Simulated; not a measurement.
# Sr2AgAs2, r2SCAN: a self-consistent calculation at fixed positions

Program: an electronic-structure code (development build), plane waves with its own PAW datasets. The cell is a crystal's, with a point defect. It was generated, and needn't be a real material.

## Input

Lengths are in Å, energies in eV and positions fractional. Keys for the starting density, mixing and convergence are left out.

```yaml
crystal:
  lattice:
    - [4.454155, -0.082871, 0.022253]
    - [-2.298846, 3.938146, 0.057259]
    - [0.040737, 0.144557, 8.525916]
  atoms:
    - { symbol: Sr, position: [0.03962, 0.998876, 0.974345] }
    - { symbol: Sr, position: [0.06264, 0.07262, 0.46811] }
    - { symbol: Ag, position: [0.661464, 0.362236, 0.261005] }
    - { symbol: As, position: [0.35506, 0.627509, 0.256136] }
    - { symbol: As, position: [0.672509, 0.312053, 0.735187] }
kpoints:
  mp_grid: { grid: [5, 5, 2], shift: [0.5, 0.5, 0.5] }
magnetization:
  spin_polarized: false
scf:
  occupations: { method: fermi_dirac }
  lower_state_search: "off"
hamiltonian:
  pseudopotentials: { kind: paw }
  xc: r2scan
basis:
  ecutwfc: 500
```

## Result

- Free energy: -24446.6753 eV per cell, -4889.3351 eV per atom (its zero depends on the PAW datasets)
- Energy extrapolated to zero smearing: -24446.6302 eV per cell
- Valence electrons: 69
- k-points at the start of the run: 25
- Spin: not polarised

Electrons near each atom are the smooth valence density's integral over a sphere (radii in Å: Sr 1.40, Ag 1.40, As 1.40). The spheres may overlap, only waves up to 11 Å⁻¹ are summed, and the values aren't ionic charges.

| Atom | Electrons |
|---|---|
| Sr 1 | 7.96 |
| Sr 2 | 8.08 |
| Ag 3 | 18.33 |
| As 4 | 14.38 |
| As 5 | 13.88 |

Long-wave Fourier components of the smooth valence density, as its integral over the cell times exp(-iG·r), in electrons:

| h k l | d, Å | Re | Im |
|---|---|---|---|
| 0 0 1 | 8.522 | -3.09 | -18.2 |
| 0 0 2 | 4.261 | -27.4 | 5.33 |
| 1 -1 0 | 3.928 | -1.89 | -12.6 |
| 0 1 0 | 3.893 | -10.9 | -16.2 |
| 1 0 0 | 3.804 | -9.24 | 9.70 |
| 0 1 1 | 3.588 | 9.14 | 16.4 |
| 1 -1 -1 | 3.578 | -5.75 | 1.14 |
| 1 -1 1 | 3.557 | 7.45 | -2.00 |
| 1 0 1 | 3.508 | -5.45 | 8.19 |
| 0 1 -1 | 3.495 | -5.22 | -8.68 |
| 1 0 -1 | 3.440 | 8.36 | -9.38 |
| 0 1 2 | 2.925 | 26.4 | 11.4 |
| 1 -1 -2 | 2.900 | 19.6 | 4.79 |
| 1 -1 2 | 2.877 | 19.0 | 12.0 |

This state isn't known to be the ground state.
